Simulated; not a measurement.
# CsF6Ce, PBE: a self-consistent calculation at fixed positions

Program: an electronic-structure code (development build), plane waves with its own PAW datasets. The cell is a crystal's, with a point defect. It was generated, and needn't be a real material.

## Input

Lengths are in Å, energies in eV and positions fractional. Keys for the starting density, mixing and convergence are left out.

```yaml
crystal:
  lattice:
    - [5.472513, 0.007502, -0.016219]
    - [-0.517054, 5.380701, -0.020275]
    - [-0.541365, -0.592887, 5.4036]
  atoms:
    - { symbol: Cs, position: [0.490742, 0.517003, 0.475411] }
    - { symbol: F, position: [0.670617, 0.752491, 0.062624] }
    - { symbol: F, position: [0.06009, 0.651115, 0.748605] }
    - { symbol: Ce, position: [0.832622, 0.068057, 0.680318] }
    - { symbol: F, position: [0.326584, 0.209055, 0.925038] }
    - { symbol: F, position: [0.907543, 0.340942, 0.169982] }
    - { symbol: F, position: [0.208172, 0.953821, 0.317366] }
    - { symbol: F, position: [0.002881, 0.009984, 0.034214] }
kpoints:
  mp_grid: { grid: [4, 4, 4], shift: [0.0, 0.5, 0.5] }
magnetization:
  spin_polarized: false
scf:
  occupations: { method: fermi_dirac }
  lower_state_search: "off"
hamiltonian:
  pseudopotentials: { kind: paw }
  xc: pbe
basis:
  ecutwfc: 420
```

## Result

- Free energy: -17093.7580 eV per cell, -2136.7197 eV per atom (its zero depends on the PAW datasets)
- Energy extrapolated to zero smearing: -17093.5497 eV per cell
- Valence electrons: 63
- k-points at the start of the run: 32
- Spin: not polarised

Electrons near each atom are the smooth valence density's integral over a sphere (radii in Å: Cs 1.40, F 0.96, Ce 1.40). The spheres may overlap, only waves up to 11 Å⁻¹ are summed, and the values aren't ionic charges.

| Atom | Electrons |
|---|---|
| Cs 1 | 6.67 |
| F 2 | 6.53 |
| F 3 | 6.57 |
| Ce 4 | 9.06 |
| F 5 | 6.54 |
| F 6 | 6.52 |
| F 7 | 6.54 |
| F 8 | 6.55 |

Long-wave Fourier components of the smooth valence density, as its integral over the cell times exp(-iG·r), in electrons:

| h k l | d, Å | Re | Im |
|---|---|---|---|
| 1 0 0 | 5.413 | 11.6 | 1.30 |
| 0 0 1 | 5.399 | 9.44 | 0.40 |
| 0 1 0 | 5.347 | 8.44 | -1.08 |
| 1 0 -1 | 4.059 | 6.40 | -0.02 |
| 0 1 -1 | 4.034 | 5.98 | -2.03 |
| 1 -1 0 | 4.023 | 10.1 | -0.76 |
| 1 0 1 | 3.624 | 4.70 | 3.80 |
| 1 1 0 | 3.618 | 5.22 | -3.88 |
| 0 1 1 | 3.601 | 4.37 | -3.56 |
| 1 1 -1 | 3.242 | 8.81 | -0.94 |
| 1 -1 1 | 3.228 | 6.13 | -0.88 |
| 1 -1 -1 | 3.224 | 9.44 | 1.56 |
| 1 1 1 | 2.814 | -26.6 | -5.98 |
| 2 0 0 | 2.707 | 1.02 | 1.94 |

This state isn't known to be the ground state.
